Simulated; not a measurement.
# Pb2Cl2F2, a composed functional: a self-consistent calculation at fixed positions

Program: an electronic-structure code (development build), plane waves with its own PAW datasets. The cell is a known structure type with other elements put in, at an estimated volume, with no exact symmetry. It was generated, and needn't be a real material.

## Input

Lengths are in Å, energies in eV and positions fractional. Keys for the starting density, mixing and convergence are left out.

```yaml
crystal:
  lattice:
    - [4.03673804, 0.11857941, -0.00025031]
    - [0.11857941, 4.0003699, 0.0186458]
    - [-0.00044079, 0.03287074, 7.06088642]
  atoms:
    - { symbol: Pb, position: [0.026136, 0.455891, 0.219463] }
    - { symbol: Pb, position: [0.524842, 0.036722, 0.775286] }
    - { symbol: Cl, position: [0.013316, 0.434779, 0.646515] }
    - { symbol: Cl, position: [0.538462, 0.02842, 0.337828] }
    - { symbol: F, position: [0.497794, 0.483145, 0.002964] }
    - { symbol: F, position: [0.003236, 0.982971, 0.012203] }
kpoints:
  mp_grid: { grid: [5, 5, 3], shift: [0.5, 0.0, 0.5] }
magnetization:
  spin_polarized: false
scf:
  occupations: { method: cold, width: 0.0359 }
  lower_state_search: "off"
hamiltonian:
  pseudopotentials: { kind: paw }
  xc: { exchange: r2scan, correlation: pbe }
basis:
  ecutwfc: 500
```

## Result

- Free energy: -27630.7771 eV per cell, -4605.1295 eV per atom (its zero depends on the PAW datasets)
- Energy extrapolated to zero smearing: -27630.7771 eV per cell
- Valence electrons: 56
- k-points at the start of the run: 38
- Spin: not polarised

Electrons near each atom are the smooth valence density's integral over a sphere (radii in Å: Pb 1.40, Cl 1.28, F 0.96). The spheres may overlap, only waves up to 11 Å⁻¹ are summed, and the values aren't ionic charges.

| Atom | Electrons |
|---|---|
| Pb 1 | 11.80 |
| Pb 2 | 11.77 |
| Cl 3 | 6.31 |
| Cl 4 | 6.31 |
| F 5 | 6.73 |
| F 6 | 6.73 |

Long-wave Fourier components of the smooth valence density, as its integral over the cell times exp(-iG·r), in electrons:

| h k l | d, Å | Re | Im |
|---|---|---|---|
| 0 0 1 | 7.061 | 10.7 | -0.96 |
| 1 0 0 | 4.032 | 0.11 | 0.48 |
| 0 1 0 | 3.995 | 0.45 | -7.42 |
| 0 0 2 | 3.530 | -7.42 | -1.93 |
| 1 0 -1 | 3.502 | 1.38 | 9.44 |
| 1 0 1 | 3.500 | -1.66 | -10.6 |
| 0 1 1 | 3.491 | 0.25 | 9.98 |
| 0 1 -1 | 3.463 | -0.46 | -8.48 |
| 1 1 0 | 2.925 | -9.51 | 3.33 |
| 1 -1 0 | 2.758 | -8.40 | 2.94 |
| 1 1 1 | 2.709 | 10.0 | 1.25 |
| 1 1 -1 | 2.696 | 12.6 | 1.29 |
| 0 1 2 | 2.658 | -1.62 | 12.4 |
| 1 0 -2 | 2.657 | 2.15 | 9.87 |

This state isn't known to be the ground state.
